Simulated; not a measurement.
# P2Cu2Hf2, HSE06: a self-consistent calculation at fixed positions

Program: an electronic-structure code (development build), plane waves with its own PAW datasets. The cell is strained, with displaced atoms. It was generated, and needn't be a real material.

## Input

Lengths are in Å, energies in eV and positions fractional. Keys for the starting density, mixing and convergence are left out.

```yaml
crystal:
  lattice:
    - [5.533752, 2.994257, -0.112474]
    - [-1.999552, 3.262669, -0.013546]
    - [1.686895, 3.056795, 6.09021]
  atoms:
    - { symbol: P, position: [0.052011, 0.38872, 0.243336] }
    - { symbol: P, position: [0.553974, 0.870592, 0.233709] }
    - { symbol: Cu, position: [0.333909, 0.684395, 0.634133], spin: 1.0 }
    - { symbol: Cu, position: [0.849943, 0.199371, 0.640197], spin: 1.0 }
    - { symbol: Hf, position: [0.990535, 0.993088, 0.997916] }
    - { symbol: Hf, position: [0.488219, 0.499476, 0.007598] }
kpoints:
  mp_grid: { grid: [2, 3, 2], shift: [0, 0, 0] }
magnetization:
  spin_polarized: true
scf:
  occupations: { method: fermi_dirac, width: 0.0265 }
hamiltonian:
  pseudopotentials: { kind: paw }
  xc: hse06
basis:
  ecutwfc: 420
```

## Result

The hybrid ran on the mesh above. Its free energy and density were then corrected to a 3×5×3 mesh, by adding the change that a PBE run showed between the two meshes.

- Free energy: -46203.3885 eV per cell, -7700.5648 eV per atom (its zero depends on the PAW datasets)
- Valence electrons: 100
- k-points at the start of the run: 8
- Spin: collinear, with every site's spin moment under 0.01 μB

Electrons near each atom are the smooth valence density's integral over a sphere (radii in Å: P 1.39, Cu 1.40, Hf 1.40). The spheres may overlap, only waves up to 11 Å⁻¹ are summed, and the values aren't ionic charges.

| Atom | Electrons |
|---|---|
| P 1 | 4.60 |
| P 2 | 4.67 |
| Cu 3 | 18.21 |
| Cu 4 | 18.24 |
| Hf 5 | 23.71 |
| Hf 6 | 23.79 |

Long-wave Fourier components of the smooth valence density, as its integral over the cell times exp(-iG·r), in electrons:

| h k l | d, Å | Re | Im |
|---|---|---|---|
| 0 0 1 | 6.150 | 23.7 | 18.0 |
| 1 0 0 | 5.675 | 1.52 | -1.25 |
| 1 0 1 | 5.515 | -0.55 | 3.49 |
| 0 1 0 | 3.658 | -1.61 | 0.48 |
| 0 1 1 | 3.640 | 2.12 | 1.31 |
| 1 0 -1 | 3.490 | -0.98 | -1.65 |
| 1 0 2 | 3.379 | -1.87 | 0.25 |
| 1 -1 0 | 3.345 | 16.7 | 30.4 |
| 1 1 1 | 3.189 | 19.5 | 32.4 |
| 2 0 1 | 3.140 | 20.1 | -25.9 |
| 0 0 2 | 3.075 | 26.6 | -31.2 |
| 1 -1 -1 | 2.953 | 59.8 | -1.24 |
| 1 -1 1 | 2.925 | 30.0 | -25.3 |
| 1 1 0 | 2.860 | 58.2 | -3.97 |

This state isn't known to be the ground state.
